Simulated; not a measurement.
# Cl4Se4Nb2, r2SCAN: a self-consistent calculation at fixed positions

Program: an electronic-structure code (development build), plane waves with its own PAW datasets. The cell is strained, with displaced atoms. It was generated, and needn't be a real material.

## Input

Lengths are in Å, energies in eV and positions fractional. Keys for the starting density, mixing and convergence are left out.

```yaml
crystal:
  lattice:
    - [6.30251, 0.033778, 0.031662]
    - [-3.116552, 5.745642, -0.03522]
    - [-2.58167, 1.765352, 6.488093]
  atoms:
    - { symbol: Cl, position: [0.592108, 0.346716, 0.209483] }
    - { symbol: Cl, position: [0.398833, 0.623473, 0.784436] }
    - { symbol: Se, position: [0.938304, 0.144191, 0.652326] }
    - { symbol: Se, position: [0.092412, 0.892331, 0.346604] }
    - { symbol: Cl, position: [0.140441, 0.483134, 0.241258] }
    - { symbol: Cl, position: [0.814941, 0.48228, 0.787295] }
    - { symbol: Se, position: [0.296657, 0.076372, 0.844672] }
    - { symbol: Se, position: [0.737885, 0.953953, 0.12385] }
    - { symbol: Nb, position: [0.093026, 0.24274, 0.981175] }
    - { symbol: Nb, position: [0.876002, 0.766508, 0.987646] }
kpoints:
  mp_grid: { grid: [4, 3, 3], shift: [0.0, 0.0, 0.0] }
magnetization:
  spin_polarized: false
scf:
  occupations: { method: fermi_dirac }
  lower_state_search: "off"
hamiltonian:
  pseudopotentials: { kind: paw }
  xc: r2scan
basis:
  ecutwfc: 500
```

## Result

- Free energy: -35383.4260 eV per cell, -3538.3426 eV per atom (its zero depends on the PAW datasets)
- Energy extrapolated to zero smearing: -35383.4249 eV per cell
- Valence electrons: 118
- k-points at the start of the run: 19
- Spin: not polarised

Electrons near each atom are the smooth valence density's integral over a sphere (radii in Å: Cl 1.28, Se 1.40, Nb 1.40). The spheres may overlap, only waves up to 11 Å⁻¹ are summed, and the values aren't ionic charges.

| Atom | Electrons |
|---|---|
| Cl 1 | 6.21 |
| Cl 2 | 6.26 |
| Se 3 | 15.15 |
| Se 4 | 14.98 |
| Cl 5 | 6.21 |
| Cl 6 | 6.28 |
| Se 7 | 15.07 |
| Se 8 | 15.34 |
| Nb 9 | 11.46 |
| Nb 10 | 11.29 |

Long-wave Fourier components of the smooth valence density, as its integral over the cell times exp(-iG·r), in electrons:

| h k l | d, Å | Re | Im |
|---|---|---|---|
| 0 0 1 | 6.507 | 28.2 | 3.73 |
| 0 1 0 | 5.563 | 28.2 | -6.73 |
| 1 0 0 | 5.430 | 31.9 | 0.25 |
| 1 -1 -1 | 5.156 | 14.7 | 0.41 |
| 1 -1 0 | 4.976 | 22.2 | 1.52 |
| 0 1 1 | 4.907 | 19.6 | -1.41 |
| 1 0 -1 | 4.686 | -9.98 | 7.17 |
| 1 0 1 | 3.793 | 3.44 | 4.26 |
| 0 1 -1 | 3.771 | -11.4 | 1.33 |
| 1 -1 -2 | 3.490 | -30.3 | 4.02 |
| 1 -1 1 | 3.326 | 6.75 | 3.55 |
| 1 1 0 | 3.296 | 4.95 | -2.74 |
| 1 -2 -1 | 3.256 | 9.79 | 3.33 |
| 0 0 2 | 3.253 | -11.9 | 3.03 |

This state isn't known to be the ground state.
